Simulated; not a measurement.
# LuN, a composed functional: a self-consistent calculation at fixed positions

Program: an electronic-structure code (development build), plane waves with its own PAW datasets. The cell matches entry 9008670 of the Crystallography Open Database, at 1.016 times its volume per atom.

## Input

Lengths are in Å, energies in eV and positions fractional. Keys for the starting density, mixing and convergence are left out.

```yaml
crystal:
  lattice:
    - [0.0, 2.395494, 2.395494]
    - [2.395494, 0.0, 2.395494]
    - [2.395494, 2.395494, 0.0]
  atoms:
    - { symbol: Lu, position: [0.0, 0.0, 0.0] }
    - { symbol: "N", position: [0.5, 0.5, 0.5] }
kpoints:
  mp_grid: { grid: [4, 4, 4], shift: [0, 0, 0] }
magnetization:
  spin_polarized: false
scf:
  occupations: { method: fermi_dirac }
hamiltonian:
  pseudopotentials: { kind: paw }
  xc: { exchange: pbesol, correlation: pbesol, exx: { coeff: 0.39 } }
basis:
  ecutwfc: 420
```

## Result

The hybrid ran on the mesh above. Its free energy and density were then corrected to a 6×6×6 mesh, by adding the change that a PBEsol run showed between the two meshes.

- Free energy: -15045.3004 eV per cell, -7522.6502 eV per atom (its zero depends on the PAW datasets)
- Valence electrons: 30
- k-points at the start of the run: 8
- Spin: not polarised

Electrons near each atom are the smooth valence density's integral over a sphere (radii in Å: Lu 1.40, N 1.02). The spheres may overlap, only waves up to 11 Å⁻¹ are summed, and the values aren't ionic charges.

| Atom | Electrons |
|---|---|
| Lu 1 | 23.02 |
| N 2 | 4.92 |

Long-wave Fourier components of the smooth valence density, as its integral over the cell times exp(-iG·r), in electrons:

| h k l | d, Å | Re | Im |
|---|---|---|---|
| 0 0 1 | 2.766 | 13.1 | 0.00 |
| 0 1 0 | 2.766 | 13.1 | 0.00 |
| 1 0 0 | 2.766 | 13.1 | 0.00 |
| 1 1 1 | 2.766 | 13.1 | 0.00 |
| 0 1 1 | 2.396 | 17.6 | 0.00 |
| 1 0 1 | 2.396 | 17.6 | 0.00 |
| 1 1 0 | 2.396 | 17.6 | 0.00 |
| 0 1 -1 | 1.694 | 11.7 | 0.00 |
| 1 0 -1 | 1.694 | 11.7 | 0.00 |
| 1 1 2 | 1.694 | 11.7 | 0.00 |
| 1 2 1 | 1.694 | 11.7 | 0.00 |
| 1 -1 0 | 1.694 | 11.7 | 0.00 |
| 2 1 1 | 1.694 | 11.7 | 0.00 |
| 1 2 2 | 1.444 | 7.22 | 0.00 |

This state isn't known to be the ground state.
